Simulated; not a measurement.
# K2PtCl6, a composed functional: a self-consistent calculation at fixed positions

Program: an electronic-structure code (development build), plane waves with its own PAW datasets. The cell is a slab in vacuum. It was generated, and needn't be a real material.

## Input

Lengths are in Å, energies in eV and positions fractional. Keys for the starting density, mixing and convergence are left out.

```yaml
crystal:
  lattice:
    - [7.052656, 0.0, 0.0]
    - [3.516865, -6.062832, 0.0]
    - [0.0, 0.0, 19.79575087]
  atoms:
    - { symbol: K, position: [0.497964, 0.505306, 0.57061492] }
    - { symbol: K, position: [0.837176, 0.837984, 0.42967952] }
    - { symbol: Pt, position: [0.166978, 0.167973, 0.50068622] }
    - { symbol: Cl, position: [0.325422, 0.324552, 0.42990881] }
    - { symbol: Cl, position: [0.479351, 0.017617, 0.56767954] }
    - { symbol: Cl, position: [0.003356, 0.009162, 0.569226] }
    - { symbol: Cl, position: [0.850446, 0.324038, 0.42938508] }
    - { symbol: Cl, position: [0.009662, 0.485889, 0.56591287] }
    - { symbol: Cl, position: [0.333731, 0.846885, 0.43072369] }
kpoints:
  mp_grid: { grid: [3, 3, 1], shift: [0.0, 0.0, 0.0] }
magnetization:
  spin_polarized: false
scf:
  occupations: { method: fermi_dirac, width: 0.0921 }
  lower_state_search: "off"
hamiltonian:
  pseudopotentials: { kind: paw }
  xc: { exchange: rpw86, correlation: lyp }
efield:
  axis: 3
  dipole_correction: true
  amplitude: -0.246
basis:
  ecutwfc: 420
```

## Result

- Free energy: -22289.7162 eV per cell, -2476.6351 eV per atom (its zero depends on the PAW datasets)
- Energy extrapolated to zero smearing: -22289.7162 eV per cell
- Valence electrons: 78
- k-points at the start of the run: 5
- Spin: not polarised

Electrons near each atom are the smooth valence density's integral over a sphere (radii in Å: K 1.40, Pt 1.40, Cl 1.28). The spheres may overlap, only waves up to 11 Å⁻¹ are summed, and the values aren't ionic charges.

| Atom | Electrons |
|---|---|
| K 1 | 7.77 |
| K 2 | 7.77 |
| Pt 3 | 16.99 |
| Cl 4 | 6.18 |
| Cl 5 | 6.22 |
| Cl 6 | 6.19 |
| Cl 7 | 6.18 |
| Cl 8 | 6.22 |
| Cl 9 | 6.18 |

Long-wave Fourier components of the smooth valence density, as its integral over the cell times exp(-iG·r), in electrons:

| h k l | d, Å | Re | Im |
|---|---|---|---|
| 0 0 1 | 19.796 | -71.3 | -0.14 |
| 0 0 2 | 9.898 | 53.2 | 0.15 |
| 0 0 3 | 6.599 | -29.4 | 0.03 |
| 1 0 0 | 6.101 | 8.05 | -14.2 |
| 1 1 0 | 6.092 | -8.13 | -13.6 |
| 0 1 0 | 6.063 | 8.16 | -14.3 |
| 1 0 1 | 5.830 | -7.01 | 12.6 |
| 1 0 -1 | 5.830 | -8.81 | 15.2 |
| 1 1 1 | 5.823 | 8.75 | 14.8 |
| 1 1 -1 | 5.823 | 7.35 | 12.0 |
| 0 1 1 | 5.797 | -7.23 | 12.7 |
| 0 1 -1 | 5.797 | -8.71 | 15.3 |
| 1 0 2 | 5.193 | 5.91 | -10.8 |
| 1 0 -2 | 5.193 | 9.18 | -15.5 |

This state isn't known to be the ground state.
